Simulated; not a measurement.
# CdO3, PBE: a self-consistent calculation at fixed positions

Program: an electronic-structure code (development build), plane waves with its own PAW datasets. The cell is a crystal's, with a point defect. It was generated, and needn't be a real material.

## Input

Lengths are in Å, energies in eV and positions fractional. Keys for the starting density, mixing and convergence are left out.

```yaml
crystal:
  lattice:
    - [3.726507, -0.028443, -0.002531]
    - [-0.028443, 3.761466, -0.021552]
    - [-0.002531, -0.021552, 3.749648]
  atoms:
    - { symbol: Cd, position: [0.013398, 0.989315, 0.985385] }
    - { symbol: O, position: [0.053139, 0.961211, 0.460745] }
    - { symbol: O, position: [0.476258, 0.959734, 0.030343] }
    - { symbol: O, position: [0.007778, 0.490939, 0.960303] }
kpoints:
  mp_grid: { grid: [5, 5, 5], shift: [0.5, 0.0, 0.5] }
magnetization:
  spin_polarized: false
scf:
  occupations: { method: fermi_dirac }
  lower_state_search: "off"
hamiltonian:
  pseudopotentials: { kind: paw }
  xc: pbe
basis:
  ecutwfc: 420
```

## Result

- Free energy: -9942.8955 eV per cell, -2485.7239 eV per atom (its zero depends on the PAW datasets)
- Energy extrapolated to zero smearing: -9942.7997 eV per cell
- Valence electrons: 38
- k-points at the start of the run: 63
- Spin: not polarised

Electrons near each atom are the smooth valence density's integral over a sphere (radii in Å: Cd 1.40, O 0.95). The spheres may overlap, only waves up to 11 Å⁻¹ are summed, and the values aren't ionic charges.

| Atom | Electrons |
|---|---|
| Cd 1 | 20.68 |
| O 2 | 5.60 |
| O 3 | 5.64 |
| O 4 | 5.59 |

Long-wave Fourier components of the smooth valence density, as its integral over the cell times exp(-iG·r), in electrons:

| h k l | d, Å | Re | Im |
|---|---|---|---|
| 0 1 0 | 3.761 | 19.5 | 3.16 |
| 0 0 1 | 3.749 | 19.7 | 0.45 |
| 1 0 0 | 3.726 | 19.5 | -3.84 |
| 0 1 -1 | 2.671 | 7.81 | 2.20 |
| 1 -1 0 | 2.667 | 7.38 | -3.17 |
| 1 0 -1 | 2.645 | 8.57 | -2.43 |
| 1 0 1 | 2.641 | 7.99 | 1.43 |
| 0 1 1 | 2.640 | 8.56 | -0.94 |
| 1 1 0 | 2.627 | 8.33 | -2.16 |
| 1 -1 1 | 2.181 | 0.62 | 0.96 |
| 1 -1 -1 | 2.166 | 1.24 | 0.83 |
| 1 1 -1 | 2.161 | 1.04 | -1.06 |
| 1 1 1 | 2.142 | 0.47 | -1.27 |
| 0 2 0 | 1.881 | 15.9 | 4.00 |

This state isn't known to be the ground state.
